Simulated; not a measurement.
# TiCl6, a composed functional: a self-consistent calculation at fixed positions

Program: an electronic-structure code (development build), plane waves with its own PAW datasets. The cell is a known structure type with other elements put in, at an estimated volume. It was generated, and needn't be a real material.

## Input

Lengths are in Å, energies in eV and positions fractional. Keys for the starting density, mixing and convergence are left out.

```yaml
crystal:
  lattice:
    - [3.08172, -5.337692, 0.0]
    - [-3.08172, 1.779227, 5.628896]
    - [-3.08172, -5.337692, 0.0]
  atoms:
    - { symbol: Ti, position: [0.0, 0.0, 0.0] }
    - { symbol: Cl, position: [0.16, 0.24, 0.625] }
    - { symbol: Cl, position: [0.865, 0.24, 0.215] }
    - { symbol: Cl, position: [0.455, 0.24, 0.92] }
    - { symbol: Cl, position: [0.84, 0.76, 0.375] }
    - { symbol: Cl, position: [0.135, 0.76, 0.785] }
    - { symbol: Cl, position: [0.545, 0.76, 0.08] }
kpoints:
  mp_grid: { grid: [4, 3, 4], shift: [0.5, 0.5, 0.0] }
magnetization:
  spin_polarized: false
scf:
  occupations: { method: methfessel_paxton, width: 0.0696 }
  lower_state_search: "off"
hamiltonian:
  pseudopotentials: { kind: paw }
  xc: { exchange: b88, correlation: vwn5 }
total_charge: 1
basis:
  ecutwfc: 420
```

## Result

- Free energy: -9144.8653 eV per cell, -1306.4093 eV per atom (its zero depends on the PAW datasets)
- Energy extrapolated to zero smearing: -9144.8634 eV per cell
- Valence electrons: 53
- k-points at the start of the run: 24
- Spin: not polarised

Electrons near each atom are the smooth valence density's integral over a sphere (radii in Å: Ti 1.40, Cl 1.28). The spheres may overlap, only waves up to 11 Å⁻¹ are summed, and the values aren't ionic charges.

| Atom | Electrons |
|---|---|
| Ti 1 | 11.40 |
| Cl 2 | 6.05 |
| Cl 3 | 6.05 |
| Cl 4 | 6.05 |
| Cl 5 | 6.05 |
| Cl 6 | 6.05 |
| Cl 7 | 6.05 |

Long-wave Fourier components of the smooth valence density, as its integral over the cell times exp(-iG·r), in electrons:

| h k l | d, Å | Re | Im |
|---|---|---|---|
| 0 1 0 | 5.629 | 12.1 | 0.00 |
| 1 0 1 | 5.090 | 13.8 | 0.00 |
| 0 0 1 | 5.090 | 13.8 | 0.00 |
| 1 -1 0 | 5.090 | 13.8 | 0.00 |
| 1 -1 1 | 4.512 | 11.6 | 0.00 |
| 0 1 1 | 4.512 | 11.6 | 0.00 |
| 1 0 0 | 4.512 | 11.6 | 0.00 |
| 0 1 -1 | 3.311 | 6.24 | 0.00 |
| 1 1 1 | 3.311 | 6.24 | 0.00 |
| 1 -2 0 | 3.311 | 6.24 | 0.00 |
| 1 0 2 | 3.082 | -2.61 | 0.00 |
| 1 -1 -1 | 3.082 | -2.60 | 0.00 |
| 2 -1 1 | 3.082 | -2.61 | 0.00 |
| 0 2 1 | 2.854 | 4.55 | 0.00 |

This state isn't known to be the ground state.
